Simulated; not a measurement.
# Pb2Ni3S, r2SCAN +U with spin-orbit coupling: a self-consistent calculation at fixed positions

Program: an electronic-structure code (development build), plane waves with its own PAW datasets. The cell is a crystal's, with a point defect. It was generated, and needn't be a real material.

## Input

Lengths are in Å, energies in eV and positions fractional. Keys for the starting density, mixing and convergence are left out.

```yaml
crystal:
  lattice:
    - [2.787305, -1.604847, -4.535562]
    - [0.025231, 3.183411, -4.510815]
    - [2.759672, 1.618027, 4.51398]
  atoms:
    - { symbol: Pb, position: [0.007117, 0.949434, 0.999944] }
    - { symbol: Pb, position: [0.502387, 0.4853, 0.508497] }
    - { symbol: Ni, position: [0.487613, 0.053988, 0.527738], spin: 2, spin_axis: [0.50129, -0.28863, -0.81572] }
    - { symbol: Ni, position: [0.994761, 0.503101, 0.493117], spin: 2, spin_axis: [0.50129, -0.28863, -0.81572] }
    - { symbol: Ni, position: [0.993316, 0.996354, 0.481683], spin: 2, spin_axis: [0.50129, -0.28863, -0.81572] }
    - { symbol: S, position: [0.703174, 0.752536, 0.169779] }
kpoints:
  mp_grid: { grid: [4, 4, 4], shift: [0.0, 0.5, 0.5] }
magnetization:
  noncollinear: true
  spin_orbit: true
scf:
  occupations: { method: cold, width: 0.1301 }
hamiltonian:
  pseudopotentials: { kind: paw_fr }
  xc: r2scan
  hubbard:
    projectors: all-electron-ortho-atomic
    sites: [{ species: Ni, l: d, u_eff: 1.22 }]
basis:
  ecutwfc: 500
```

## Result

- Free energy: -42209.3802 eV per cell, -7034.8967 eV per atom (its zero depends on the PAW datasets)
- Energy extrapolated to zero smearing: -42209.3786 eV per cell
- Valence electrons: 88
- k-points at the start of the run: 64
- Spin: spinor wavefunctions
- Total spin moment of the cell: about (0.3, -0.2, -0.5) μB

Electrons near each atom are the smooth valence density's integral over a sphere (radii in Å: Pb 1.40, Ni 1.38, S 1.32). The spheres may overlap, only waves up to 11 Å⁻¹ are summed, and the values aren't ionic charges. The spin moments are the program's own, under a smooth weight round each atom that overlaps its neighbours', so an atom can show some of a neighbour's spin and they needn't add up to the total.

| Atom | Electrons | Spin moment (x, y, z), μB |
|---|---|---|
| Pb 1 | 12.06 | 0.00, 0.00, 0.01 |
| Pb 2 | 12.09 | 0.00, 0.00, 0.01 |
| Ni 3 | 17.60 | 0.31, -0.18, -0.49 |
| Ni 4 | 17.64 | 0.07, -0.04, -0.12 |
| Ni 5 | 17.78 | -0.07, 0.04, 0.11 |
| S 6 | 5.52 | 0.02, -0.01, -0.03 |

Eigenvalues of the Hubbard occupation matrices (spin and orbital together):

- Ni 3 3d: 0.43 0.86 0.91 0.93 0.93 0.94 0.95 0.96 0.97 0.97
- Ni 4 3d: 0.75 0.86 0.87 0.88 0.91 0.91 0.93 0.94 0.95 0.96
- Ni 5 3d: 0.74 0.84 0.87 0.89 0.91 0.92 0.95 0.95 0.95 0.95

Long-wave Fourier components of the smooth valence density, as its integral over the cell times exp(-iG·r), in electrons:

| h k l | d, Å | Re | Im |
|---|---|---|---|
| 1 0 0 | 4.532 | 14.7 | 3.62 |
| 0 0 1 | 4.529 | -45.0 | -2.84 |
| 1 1 -1 | 4.520 | 14.5 | -3.67 |
| 0 1 0 | 4.512 | 14.4 | 1.82 |
| 1 1 0 | 3.931 | 0.20 | 6.92 |
| 1 0 -1 | 3.926 | -0.51 | 5.79 |
| 0 1 -1 | 3.895 | 0.07 | 9.12 |
| 2 1 -1 | 2.780 | 2.66 | 2.80 |
| 0 1 1 | 2.775 | 4.07 | 8.35 |
| 1 0 1 | 2.773 | 2.31 | -3.48 |
| 1 1 -2 | 2.766 | 1.81 | -0.76 |
| 1 -1 0 | 2.764 | 3.35 | -8.19 |
| 1 2 -1 | 2.760 | 0.15 | 0.34 |
| 2 1 0 | 2.372 | 12.4 | -1.68 |

This state isn't known to be the ground state.
